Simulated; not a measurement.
# Si4O8, r2SCAN: a self-consistent calculation at fixed positions

Program: an electronic-structure code (development build), plane waves with its own PAW datasets. The cell matches entry 9006301 of the Crystallography Open Database, at 1.049 times its volume per atom.

## Input

Lengths are in Å, energies in eV and positions fractional. Keys for the starting density, mixing and convergence are left out.

```yaml
crystal:
  lattice:
    - [-2.09064389, 2.24543302, 7.91085748]
    - [2.09064389, -2.24543302, 7.91085748]
    - [2.09064389, 2.24543302, -7.91085748]
  atoms:
    - { symbol: Si, position: [0.56134, 0.81134, 0.75] }
    - { symbol: Si, position: [0.93866, 0.68866, 0.25] }
    - { symbol: Si, position: [0.81175, 0.06175, 0.75] }
    - { symbol: Si, position: [0.68825, 0.43825, 0.25] }
    - { symbol: O, position: [0.69644, 0.36527, 0.80753] }
    - { symbol: O, position: [0.05774, 0.88891, 0.69247] }
    - { symbol: O, position: [0.80356, 0.61109, 0.66883] }
    - { symbol: O, position: [0.44226, 0.13473, 0.83117] }
    - { symbol: O, position: [0.25, 0.5724, 0.3224] }
    - { symbol: O, position: [0.75, 0.9276, 0.1776] }
    - { symbol: O, position: [0.55307, 0.75, 0.30307] }
    - { symbol: O, position: [0.94693, 0.25, 0.19693] }
kpoints:
  mp_grid: { grid: [4, 5, 6], shift: [0.0, 0.0, 0.5] }
magnetization:
  spin_polarized: false
scf:
  occupations: { method: fermi_dirac }
  lower_state_search: "off"
hamiltonian:
  pseudopotentials: { kind: paw }
  xc: r2scan
basis:
  ecutwfc: 500
```

## Result

- Free energy: -7117.9968 eV per cell, -593.1664 eV per atom (its zero depends on the PAW datasets)
- Energy extrapolated to zero smearing: -7117.9968 eV per cell
- Valence electrons: 64
- k-points at the start of the run: 60
- Spin: not polarised

Electrons near each atom are the smooth valence density's integral over a sphere (radii in Å: Si 1.40, O 0.95). The spheres may overlap, only waves up to 11 Å⁻¹ are summed, and the values aren't ionic charges.

| Atom | Electrons |
|---|---|
| Si 1 | 6.50 |
| Si 2 | 6.50 |
| Si 3 | 6.57 |
| Si 4 | 6.57 |
| O 5 | 5.95 |
| O 6 | 5.95 |
| O 7 | 5.95 |
| O 8 | 5.95 |
| O 9 | 5.95 |
| O 10 | 5.95 |
| O 11 | 5.91 |
| O 12 | 5.91 |

Long-wave Fourier components of the smooth valence density, as its integral over the cell times exp(-iG·r), in electrons:

| h k l | d, Å | Re | Im |
|---|---|---|---|
| 1 1 -1 | 7.911 | -0.66 | 0.00 |
| 0 1 -1 | 4.320 | 0.00 | -14.4 |
| 1 0 0 | 4.320 | 0.00 | 14.4 |
| 0 1 0 | 4.043 | 0.00 | 5.27 |
| 1 0 -1 | 4.043 | 0.00 | 5.27 |
| 2 2 -2 | 3.955 | 0.11 | 0.00 |
| 1 2 -2 | 3.419 | 0.00 | 4.00 |
| 2 1 -1 | 3.419 | 0.00 | -4.00 |
| 1 2 -1 | 3.276 | 0.00 | -7.79 |
| 2 1 -2 | 3.276 | 0.00 | -7.79 |
| 1 -1 0 | 3.060 | 0.00 | 0.32 |
| 0 0 1 | 3.060 | 0.00 | -0.32 |
| 0 2 -1 | 2.854 | -0.59 | -0.83 |
| 1 1 0 | 2.854 | 0.59 | -0.83 |

This state isn't known to be the ground state.
